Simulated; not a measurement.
# H3K2N2, a composed functional: a self-consistent calculation at fixed positions

Program: an electronic-structure code (development build), plane waves with its own PAW datasets. The cell is a crystal's, with a point defect. It was generated, and needn't be a real material.

## Input

Lengths are in Å, energies in eV and positions fractional. Keys for the starting density, mixing and convergence are left out.

```yaml
crystal:
  lattice:
    - [4.670992, 0.103892, -0.059005]
    - [0.088442, 3.943207, 0.032347]
    - [-0.720182, 0.03705, 6.214596]
  atoms:
    - { symbol: H, position: [0.29656, 0.037058, 0.884823] }
    - { symbol: H, position: [0.703106, 0.544552, 0.119467] }
    - { symbol: H, position: [0.710453, 0.973064, 0.123447] }
    - { symbol: K, position: [0.2315, 0.242689, 0.295172] }
    - { symbol: K, position: [0.769146, 0.754009, 0.706812] }
    - { symbol: "N", position: [0.292889, 0.251901, 0.777707] }
    - { symbol: "N", position: [0.706509, 0.755954, 0.220434] }
kpoints:
  mp_grid: { grid: [4, 5, 3], shift: [0.0, 0.5, 0.0] }
magnetization:
  spin_polarized: false
scf:
  occupations: { method: fermi_dirac }
  lower_state_search: "off"
hamiltonian:
  pseudopotentials: { kind: paw }
  xc: { exchange: rpw86, correlation: none }
total_charge: 2
basis:
  ecutwfc: 420
```

## Result

- Free energy: -3886.0118 eV per cell, -555.1445 eV per atom (its zero depends on the PAW datasets)
- Energy extrapolated to zero smearing: -3885.8484 eV per cell
- Valence electrons: 29
- k-points at the start of the run: 31
- Spin: not polarised

Electrons near each atom are the smooth valence density's integral over a sphere (radii in Å: H 0.66, K 1.40, N 1.02). The spheres may overlap, only waves up to 11 Å⁻¹ are summed, and the values aren't ionic charges.

| Atom | Electrons |
|---|---|
| H 1 | 0.87 |
| H 2 | 0.90 |
| H 3 | 0.91 |
| K 4 | 7.74 |
| K 5 | 7.74 |
| N 6 | 4.36 |
| N 7 | 4.82 |

Long-wave Fourier components of the smooth valence density, as its integral over the cell times exp(-iG·r), in electrons:

| h k l | d, Å | Re | Im |
|---|---|---|---|
| 0 0 1 | 6.204 | -0.80 | -0.59 |
| 1 0 0 | 4.629 | -1.29 | 0.80 |
| 1 0 -1 | 3.962 | 1.86 | 0.35 |
| 0 1 0 | 3.940 | 1.13 | 0.34 |
| 1 0 1 | 3.502 | -3.78 | 0.69 |
| 0 1 1 | 3.352 | -2.98 | 0.24 |
| 0 1 -1 | 3.300 | 3.67 | 0.19 |
| 0 0 2 | 3.102 | -15.0 | -0.48 |
| 1 1 0 | 3.071 | -17.2 | -0.47 |
| 1 -1 0 | 2.934 | 16.3 | -0.30 |
| 1 1 -1 | 2.834 | 3.93 | -0.49 |
| 1 -1 -1 | 2.754 | -4.15 | -0.03 |
| 1 0 -2 | 2.745 | -7.66 | -0.24 |
| 1 1 1 | 2.678 | -1.52 | -0.22 |

This state isn't known to be the ground state.
